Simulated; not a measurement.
# Se2Ho2, PBE +U: a self-consistent calculation at fixed positions

Program: an electronic-structure code (development build), plane waves with its own PAW datasets. The cell matches entry 1538304 of the Crystallography Open Database, at 1.008 times its volume per atom.

## Input

Lengths are in Å, energies in eV and positions fractional. Keys for the starting density, mixing and convergence are left out.

```yaml
crystal:
  lattice:
    - [0.0, 2.84055824, 2.84055824]
    - [2.84055824, 0.0, 2.84055824]
    - [5.68111648, 5.68111648, 0.0]
  atoms:
    - { symbol: Se, position: [0.5, 0.5, 0.25] }
    - { symbol: Se, position: [0.5, 0.5, 0.75] }
    - { symbol: Ho, position: [0.0, 0.0, 0.0], spin: 4.0 }
    - { symbol: Ho, position: [0.0, 0.0, 0.5], spin: -4.0 }
kpoints:
  mp_grid: { grid: [6, 6, 3], shift: [0.0, 0.0, 0.5] }
magnetization:
  spin_polarized: true
scf:
  occupations: { method: fermi_dirac }
hamiltonian:
  pseudopotentials: { kind: paw }
  xc: pbe
  hubbard:
    projectors: all-electron-ortho-atomic
    sites: [{ species: Ho, l: f, u_eff: 3.55 }]
basis:
  ecutwfc: 420
```

## Result

- Free energy: -33583.3758 eV per cell, -8395.8439 eV per atom (its zero depends on the PAW datasets)
- Energy extrapolated to zero smearing: -33583.3213 eV per cell
- Valence electrons: 74
- k-points at the start of the run: 56 (the crystal's symmetry wasn't imposed)
- Spin: collinear
- Total spin moment of the cell: about 0.0 μB

Electrons near each atom are the smooth valence density's integral over a sphere (radii in Å: Se 1.40, Ho 1.40). The spheres may overlap, only waves up to 11 Å⁻¹ are summed, and the values aren't ionic charges. The spin moments are the program's own, from other spheres that don't overlap.

| Atom | Electrons | Spin moment, μB |
|---|---|---|
| Se 1 | 15.21 | 0.00 |
| Se 2 | 15.21 | 0.00 |
| Ho 3 | 19.03 | 3.26 |
| Ho 4 | 19.03 | -3.26 |

Long-wave Fourier components of the smooth valence density, as its integral over the cell times exp(-iG·r), in electrons:

| h k l | d, Å | Re | Im |
|---|---|---|---|
| 0 0 2 | 3.280 | 5.71 | 0.00 |
| 0 1 0 | 3.280 | 5.71 | 0.00 |
| 1 0 0 | 3.280 | 5.70 | 0.00 |
| 1 1 2 | 3.280 | 5.71 | 0.00 |
| 0 1 2 | 2.841 | 47.3 | 0.00 |
| 1 0 2 | 2.841 | 47.3 | 0.00 |
| 1 1 0 | 2.841 | 47.3 | 0.00 |
| 0 1 -2 | 2.009 | 34.6 | 0.00 |
| 1 0 -2 | 2.009 | 34.6 | 0.00 |
| 1 1 4 | 2.009 | 34.6 | 0.00 |
| 1 -1 0 | 2.009 | 34.6 | 0.00 |
| 1 2 2 | 2.009 | 34.6 | 0.00 |
| 2 1 2 | 2.009 | 34.6 | 0.00 |
| 0 1 4 | 1.713 | 2.22 | 0.00 |

This state isn't known to be the ground state. An open f shell has many self-consistent states, and a run often ends in a higher one.
